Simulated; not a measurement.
# Sn, r2SCAN: a self-consistent calculation at fixed positions

Program: an electronic-structure code (development build), plane waves with its own PAW datasets. The cell is a known structure type with other elements put in, then strained and with its atoms displaced. It was generated, and needn't be a real material.

## Input

Lengths are in Å, energies in eV and positions fractional. Keys for the starting density, mixing and convergence are left out.

```yaml
crystal:
  lattice:
    - [-2.354349, 2.338393, 2.560786]
    - [2.332734, -2.324219, 2.527493]
    - [2.373627, 2.343496, -2.5476]
  atoms:
    - { symbol: Sn, position: [0.908701, 0.969785, 0.966032] }
kpoints:
  mp_grid: { grid: [5, 5, 5], shift: [0.0, 0.5, 0.5] }
magnetization:
  spin_polarized: false
scf:
  occupations: { method: gaussian, width: 0.037 }
  lower_state_search: "off"
hamiltonian:
  pseudopotentials: { kind: paw }
  xc: r2scan
basis:
  ecutwfc: 500
```

## Result

- Free energy: -6037.1368 eV per cell, -6037.1368 eV per atom (its zero depends on the PAW datasets)
- Energy extrapolated to zero smearing: -6037.1361 eV per cell
- Valence electrons: 14
- k-points at the start of the run: 63
- Spin: not polarised

Electrons near each atom are the smooth valence density's integral over a sphere (radii in Å: Sn 1.40). The spheres may overlap, only waves up to 11 Å⁻¹ are summed, and the values aren't ionic charges.

| Atom | Electrons |
|---|---|
| Sn 1 | 11.87 |

Long-wave Fourier components of the smooth valence density, as its integral over the cell times exp(-iG·r), in electrons:

| h k l | d, Å | Re | Im |
|---|---|---|---|
| 1 0 -1 | 3.470 | 8.42 | 3.17 |
| 1 0 0 | 3.455 | 7.53 | 4.87 |
| 0 1 0 | 3.440 | 8.78 | 1.69 |
| 0 1 -1 | 3.436 | 8.92 | -0.21 |
| 0 0 1 | 3.333 | 8.54 | 1.85 |
| 1 -1 0 | 3.305 | 8.06 | 3.25 |
| 1 1 -1 | 2.544 | 5.90 | 3.62 |
| 1 -1 -1 | 2.353 | 6.33 | 1.09 |
| 1 -1 1 | 2.341 | 5.27 | 3.59 |
| 2 0 -1 | 2.026 | 3.20 | 4.32 |
| 1 1 -2 | 2.024 | 5.07 | 1.77 |
| 1 1 0 | 2.020 | 3.87 | 3.71 |
| 0 2 -1 | 2.006 | 5.23 | 0.88 |
| 1 0 -2 | 1.952 | 5.06 | 0.75 |

This state isn't known to be the ground state.
